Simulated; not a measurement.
# Cl2O2Cs2, HSE06: a self-consistent calculation at fixed positions

Program: an electronic-structure code (development build), plane waves with its own PAW datasets. The cell is a known structure type with other elements put in, at an estimated volume. It was generated, and needn't be a real material.

## Input

Lengths are in Å, energies in eV and positions fractional. Keys for the starting density, mixing and convergence are left out.

```yaml
crystal:
  lattice:
    - [4.341816, 0.0, 0.0]
    - [0.0, 4.341816, 0.0]
    - [0.0, 0.0, 7.359379]
  atoms:
    - { symbol: Cl, position: [0.0, 0.5, 0.635] }
    - { symbol: Cl, position: [0.5, 0.0, 0.365] }
    - { symbol: O, position: [0.0, 0.0, 0.0] }
    - { symbol: O, position: [0.5, 0.5, 0.0] }
    - { symbol: Cs, position: [0.0, 0.5, 0.18] }
    - { symbol: Cs, position: [0.5, 0.0, 0.82] }
kpoints:
  mp_grid: { grid: [3, 3, 1], shift: [0, 0, 0] }
magnetization:
  spin_polarized: false
scf:
  occupations: { method: fermi_dirac }
hamiltonian:
  pseudopotentials: { kind: paw }
  xc: hse06
basis:
  ecutwfc: 420
```

## Result

The hybrid ran on the mesh above. Its free energy and density were then corrected to a 4×4×3 mesh, by adding the change that a PBE run showed between the two meshes.

- Free energy: -14637.6620 eV per cell, -2439.6103 eV per atom (its zero depends on the PAW datasets)
- Valence electrons: 44
- k-points at the start of the run: 3
- Spin: not polarised

Electrons near each atom are the smooth valence density's integral over a sphere (radii in Å: Cl 1.28, O 0.95, Cs 1.40). The spheres may overlap, only waves up to 11 Å⁻¹ are summed, and the values aren't ionic charges.

| Atom | Electrons |
|---|---|
| Cl 1 | 6.06 |
| Cl 2 | 6.06 |
| O 3 | 5.36 |
| O 4 | 5.36 |
| Cs 5 | 6.70 |
| Cs 6 | 6.70 |

Long-wave Fourier components of the smooth valence density, as its integral over the cell times exp(-iG·r), in electrons:

| h k l | d, Å | Re | Im |
|---|---|---|---|
| 0 0 1 | 7.359 | 9.35 | 0.00 |
| 0 1 1 | 3.740 | 0.00 | 1.01 |
| 0 1 -1 | 3.740 | 0.00 | -1.01 |
| 1 0 1 | 3.740 | 0.00 | -1.01 |
| 1 0 -1 | 3.740 | 0.00 | 1.01 |
| 0 0 2 | 3.680 | 3.44 | 0.00 |
| 1 1 0 | 3.070 | -4.61 | 0.00 |
| 1 -1 0 | 3.070 | -4.61 | 0.00 |
| 1 1 1 | 2.833 | 10.3 | 0.00 |
| 1 1 -1 | 2.833 | 10.3 | 0.00 |
| 1 -1 1 | 2.833 | 10.3 | 0.00 |
| 1 -1 -1 | 2.833 | 10.3 | 0.00 |
| 0 1 2 | 2.807 | 0.00 | 10.1 |
| 0 1 -2 | 2.807 | 0.00 | -10.1 |

This state isn't known to be the ground state.
